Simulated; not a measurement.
# Ni5Y, r2SCAN: a self-consistent calculation at fixed positions

Program: an electronic-structure code (development build), plane waves with its own PAW datasets. The cell matches entry 1538662 of the Crystallography Open Database, at 1.049 times its volume per atom.

## Input

Lengths are in Å, energies in eV and positions fractional. Keys for the starting density, mixing and convergence are left out.

```yaml
crystal:
  lattice:
    - [4.95777667, 0.0, 0.0]
    - [-2.47888834, 4.29355651, 0.0]
    - [0.0, 0.0, 4.04343261]
  atoms:
    - { symbol: Ni, position: [0.5, 0.0, 0.5], spin: 2.0 }
    - { symbol: Ni, position: [0.5, 0.5, 0.5], spin: 2.0 }
    - { symbol: Ni, position: [0.0, 0.5, 0.5], spin: 2.0 }
    - { symbol: Ni, position: [0.3333, 0.6667, 0.0], spin: 2.0 }
    - { symbol: Ni, position: [0.6666, 0.3333, 0.0], spin: 2.0 }
    - { symbol: "Y", position: [0.0, 0.0, 0.0], spin: 0.0 }
kpoints:
  mp_grid: { grid: [4, 4, 5], shift: [0.0, 0.0, 0.5] }
magnetization:
  spin_polarized: true
scf:
  occupations: { method: gaussian, width: 0.2347 }
hamiltonian:
  pseudopotentials: { kind: paw }
  xc: r2scan
basis:
  ecutwfc: 500
```

## Result

- Free energy: -33087.7947 eV per cell, -5514.6324 eV per atom (its zero depends on the PAW datasets)
- Energy extrapolated to zero smearing: -33087.7256 eV per cell
- Valence electrons: 101
- k-points at the start of the run: 21
- Spin: collinear
- Total spin moment of the cell: about 2.1 μB

Electrons near each atom are the smooth valence density's integral over a sphere (radii in Å: Ni 1.38, Y 1.40). The spheres may overlap, only waves up to 11 Å⁻¹ are summed, and the values aren't ionic charges. The spin moments are the program's own, from other spheres that don't overlap.

| Atom | Electrons | Spin moment, μB |
|---|---|---|
| Ni 1 | 17.83 | 0.58 |
| Ni 2 | 17.84 | 0.58 |
| Ni 3 | 17.84 | 0.58 |
| Ni 4 | 17.82 | 0.46 |
| Ni 5 | 17.82 | 0.46 |
| Y 6 | 8.76 | -0.09 |

Long-wave Fourier components of the smooth valence density, as its integral over the cell times exp(-iG·r), in electrons:

| h k l | d, Å | Re | Im |
|---|---|---|---|
| 1 0 0 | 4.294 | -23.9 | 0.00 |
| 1 -1 0 | 4.294 | -23.9 | 0.00 |
| 0 1 0 | 4.294 | -23.9 | 0.00 |
| 0 0 1 | 4.043 | -8.27 | 0.00 |
| 1 0 1 | 2.944 | 5.09 | 0.00 |
| 1 0 -1 | 2.944 | 5.09 | 0.00 |
| 1 -1 1 | 2.944 | 5.09 | 0.00 |
| 1 -1 -1 | 2.944 | 5.09 | 0.00 |
| 0 1 1 | 2.944 | 5.10 | 0.00 |
| 0 1 -1 | 2.944 | 5.10 | 0.00 |
| 2 -1 0 | 2.479 | 16.2 | 0.02 |
| 1 1 0 | 2.479 | 16.2 | 0.01 |
| 1 -2 0 | 2.479 | 16.2 | 0.01 |
| 2 0 0 | 2.147 | 25.3 | -0.01 |

This state isn't known to be the ground state.
